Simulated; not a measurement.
# Ta2F7K2Nd, PBE: a self-consistent calculation at fixed positions

Program: an electronic-structure code (development build), plane waves with its own PAW datasets. The cell is a known structure type with other elements put in, at an estimated volume. It was generated, and needn't be a real material.

## Input

Lengths are in Å, energies in eV and positions fractional. Keys for the starting density, mixing and convergence are left out.

```yaml
crystal:
  lattice:
    - [0.0, 4.157003, 0.0]
    - [4.157003, 0.0, 0.0]
    - [2.078501, 2.078501, -11.360367]
  atoms:
    - { symbol: Ta, position: [0.40372, 0.40372, 0.19256] }
    - { symbol: Ta, position: [0.59628, 0.59628, 0.80744] }
    - { symbol: F, position: [0.6798, 0.6798, 0.6404] }
    - { symbol: F, position: [0.3202, 0.3202, 0.3596] }
    - { symbol: F, position: [0.5, 0.5, 0.0] }
    - { symbol: F, position: [0.0862, 0.5862, 0.8276] }
    - { symbol: F, position: [0.5862, 0.0862, 0.8276] }
    - { symbol: F, position: [0.9138, 0.4138, 0.1724] }
    - { symbol: F, position: [0.4138, 0.9138, 0.1724] }
    - { symbol: K, position: [0.1934, 0.1934, 0.6132] }
    - { symbol: K, position: [0.8066, 0.8066, 0.3868] }
    - { symbol: Nd, position: [0.0, 0.0, 0.0] }
kpoints:
  mp_grid: { grid: [5, 5, 2], shift: [0.0, 0.0, 0.0] }
magnetization:
  spin_polarized: false
scf:
  occupations: { method: fermi_dirac, width: 0.012 }
  lower_state_search: "off"
hamiltonian:
  pseudopotentials: { kind: paw }
  xc: pbe
basis:
  ecutwfc: 420
```

## Result

- Free energy: -35928.0663 eV per cell, -2994.0055 eV per atom (its zero depends on the PAW datasets)
- Energy extrapolated to zero smearing: -35928.0606 eV per cell
- Valence electrons: 107
- k-points at the start of the run: 18
- Spin: not polarised

Electrons near each atom are the smooth valence density's integral over a sphere (radii in Å: Ta 1.40, F 0.96, K 1.40, Nd 1.40). The spheres may overlap, only waves up to 11 Å⁻¹ are summed, and the values aren't ionic charges.

| Atom | Electrons |
|---|---|
| Ta 1 | 11.72 |
| Ta 2 | 11.72 |
| F 3 | 6.77 |
| F 4 | 6.77 |
| F 5 | 6.73 |
| F 6 | 6.76 |
| F 7 | 6.76 |
| F 8 | 6.76 |
| F 9 | 6.76 |
| K 10 | 7.85 |
| K 11 | 7.85 |
| Nd 12 | 11.62 |

Long-wave Fourier components of the smooth valence density, as its integral over the cell times exp(-iG·r), in electrons:

| h k l | d, Å | Re | Im |
|---|---|---|---|
| 0 0 1 | 11.360 | 19.9 | 0.00 |
| 0 0 2 | 5.680 | -13.2 | 0.00 |
| 0 1 0 | 4.089 | -12.3 | 0.00 |
| 0 1 1 | 4.089 | -12.3 | 0.00 |
| 1 0 0 | 4.089 | -12.3 | 0.00 |
| 1 0 1 | 4.089 | -12.3 | 0.00 |
| 0 0 3 | 3.787 | -6.90 | 0.00 |
| 0 1 -1 | 3.644 | 7.42 | 0.00 |
| 1 0 -1 | 3.644 | 7.42 | 0.00 |
| 0 1 2 | 3.644 | 7.42 | 0.00 |
| 1 0 2 | 3.644 | 7.42 | 0.00 |
| 0 1 -2 | 3.067 | 16.0 | 0.00 |
| 1 0 -2 | 3.067 | 16.0 | 0.00 |
| 0 1 3 | 3.067 | 16.0 | 0.00 |

This state isn't known to be the ground state.
